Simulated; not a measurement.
# P4La2Pt4, r2SCAN: a self-consistent calculation at fixed positions

Program: an electronic-structure code (development build), plane waves with its own PAW datasets. The cell is disordered. It was generated, and needn't be a real material.

## Input

Lengths are in Å, energies in eV and positions fractional. Keys for the starting density, mixing and convergence are left out.

```yaml
crystal:
  lattice:
    - [5.716885, 1.21667, -0.213344]
    - [-1.367958, 5.919, 0.940375]
    - [0.133275, 0.218309, 4.866814]
  atoms:
    - { symbol: P, position: [0.790843, 0.371286, 0.555983] }
    - { symbol: P, position: [0.631743, 0.04468, 0.355866] }
    - { symbol: P, position: [0.974825, 0.062809, 0.877693] }
    - { symbol: P, position: [0.866275, 0.300134, 0.13954] }
    - { symbol: La, position: [0.04282, 0.822973, 0.407684] }
    - { symbol: La, position: [0.673499, 0.706814, 0.935397] }
    - { symbol: Pt, position: [0.200223, 0.512784, 0.006324] }
    - { symbol: Pt, position: [0.163118, 0.26639, 0.48793] }
    - { symbol: Pt, position: [0.453563, 0.564774, 0.469668] }
    - { symbol: Pt, position: [0.366, 0.066484, 0.99068] }
kpoints:
  mp_grid: { grid: [3, 3, 4], shift: [0.0, 0.0, 0.5] }
magnetization:
  spin_polarized: false
scf:
  occupations: { method: gaussian, width: 0.01 }
  lower_state_search: "off"
hamiltonian:
  pseudopotentials: { kind: paw }
  xc: r2scan
basis:
  ecutwfc: 500
```

## Result

- Free energy: -65715.7914 eV per cell, -6571.5791 eV per atom (its zero depends on the PAW datasets)
- Energy extrapolated to zero smearing: -65715.7912 eV per cell
- Valence electrons: 114
- k-points at the start of the run: 18
- Spin: not polarised

Electrons near each atom are the smooth valence density's integral over a sphere (radii in Å: P 1.39, La 1.40, Pt 1.40). The spheres may overlap, only waves up to 11 Å⁻¹ are summed, and the values aren't ionic charges.

| Atom | Electrons |
|---|---|
| P 1 | 5.12 |
| P 2 | 4.88 |
| P 3 | 5.26 |
| P 4 | 5.49 |
| La 5 | 8.46 |
| La 6 | 8.48 |
| Pt 7 | 17.20 |
| Pt 8 | 17.51 |
| Pt 9 | 17.33 |
| Pt 10 | 17.18 |

Long-wave Fourier components of the smooth valence density, as its integral over the cell times exp(-iG·r), in electrons:

| h k l | d, Å | Re | Im |
|---|---|---|---|
| 0 1 0 | 6.034 | -12.5 | -8.11 |
| 1 0 0 | 5.847 | -3.76 | -29.4 |
| 0 0 1 | 4.785 | 0.34 | -6.41 |
| 1 -1 0 | 4.248 | 14.1 | 14.9 |
| 0 1 1 | 4.153 | 10.1 | 5.80 |
| 1 1 0 | 4.151 | -10.2 | -2.40 |
| 1 0 1 | 3.710 | -4.90 | -4.26 |
| 1 0 -1 | 3.696 | -0.04 | -2.86 |
| 0 1 -1 | 3.444 | 9.44 | 2.68 |
| 1 -1 -1 | 3.406 | -21.7 | -11.3 |
| 1 1 1 | 3.366 | -14.3 | 2.81 |
| 0 2 0 | 3.017 | 10.6 | -13.8 |
| 1 -1 1 | 2.989 | -17.7 | -6.66 |
| 1 1 -1 | 2.947 | -19.9 | 9.10 |

This state isn't known to be the ground state.
